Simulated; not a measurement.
# Ag4O6C2Cu, a composed functional: a self-consistent calculation at fixed positions

Program: an electronic-structure code (development build), plane waves with its own PAW datasets. The cell is a crystal's, with a point defect. It was generated, and needn't be a real material.

## Input

Lengths are in Å, energies in eV and positions fractional. Keys for the starting density, mixing and convergence are left out.

```yaml
crystal:
  lattice:
    - [4.856209, 0.018581, -0.023284]
    - [0.036567, 9.58745, -0.049952]
    - [-0.127619, -0.017439, 3.241855]
  atoms:
    - { symbol: Ag, position: [0.208364, 0.080529, 0.234924] }
    - { symbol: Ag, position: [0.794485, 0.580911, 0.779382] }
    - { symbol: Ag, position: [0.800348, 0.923738, 0.778447] }
    - { symbol: Ag, position: [0.206542, 0.421981, 0.210808] }
    - { symbol: O, position: [0.980854, 0.251048, 0.874955] }
    - { symbol: O, position: [0.022399, 0.757301, 0.126129] }
    - { symbol: O, position: [0.393278, 0.635813, 0.322588] }
    - { symbol: O, position: [0.618727, 0.131094, 0.667859] }
    - { symbol: O, position: [0.608795, 0.358724, 0.66442] }
    - { symbol: O, position: [0.388027, 0.864183, 0.310811] }
    - { symbol: C, position: [0.260181, 0.748719, 0.269831] }
    - { symbol: C, position: [0.719939, 0.250315, 0.721665] }
    - { symbol: Cu, position: [0.388748, 0.717251, 0.774069] }
kpoints:
  mp_grid: { grid: [4, 2, 6], shift: [0.0, 0.5, 0.5] }
magnetization:
  spin_polarized: false
scf:
  occupations: { method: methfessel_paxton, width: 0.1836 }
  lower_state_search: "off"
hamiltonian:
  pseudopotentials: { kind: paw }
  xc: { exchange: rpw86, correlation: pbe }
basis:
  ecutwfc: 420
```

## Result

- Free energy: -41133.8169 eV per cell, -3164.1398 eV per atom (its zero depends on the PAW datasets)
- Energy extrapolated to zero smearing: -41133.8176 eV per cell
- Valence electrons: 139
- k-points at the start of the run: 24
- Spin: not polarised

Electrons near each atom are the smooth valence density's integral over a sphere (radii in Å: Ag 1.40, O 0.95, C 1.06, Cu 1.40). The spheres may overlap, only waves up to 11 Å⁻¹ are summed, and the values aren't ionic charges.

| Atom | Electrons |
|---|---|
| Ag 1 | 17.93 |
| Ag 2 | 18.08 |
| Ag 3 | 18.01 |
| Ag 4 | 17.97 |
| O 5 | 5.88 |
| O 6 | 6.08 |
| O 7 | 6.23 |
| O 8 | 5.99 |
| O 9 | 6.11 |
| O 10 | 6.02 |
| C 11 | 6.91 |
| C 12 | 6.36 |
| Cu 13 | 20.77 |

Long-wave Fourier components of the smooth valence density, as its integral over the cell times exp(-iG·r), in electrons:

| h k l | d, Å | Re | Im |
|---|---|---|---|
| 0 1 0 | 9.587 | -3.15 | 17.7 |
| 1 0 0 | 4.851 | -1.45 | -11.0 |
| 0 2 0 | 4.793 | -0.05 | -7.08 |
| 1 1 0 | 4.341 | 2.36 | -9.25 |
| 1 -1 0 | 4.316 | 3.86 | 14.2 |
| 1 2 0 | 3.422 | 9.21 | 14.6 |
| 1 -2 0 | 3.398 | 15.6 | 3.69 |
| 0 0 1 | 3.241 | 9.01 | 14.4 |
| 0 3 0 | 3.196 | 9.15 | -12.2 |
| 0 1 -1 | 3.080 | 13.6 | 6.11 |
| 0 1 1 | 3.061 | -17.4 | 0.04 |
| 1 0 -1 | 2.752 | 62.3 | 7.86 |
| 0 2 -1 | 2.698 | -7.35 | 13.3 |
| 1 3 0 | 2.678 | -57.2 | 5.66 |

This state isn't known to be the ground state.
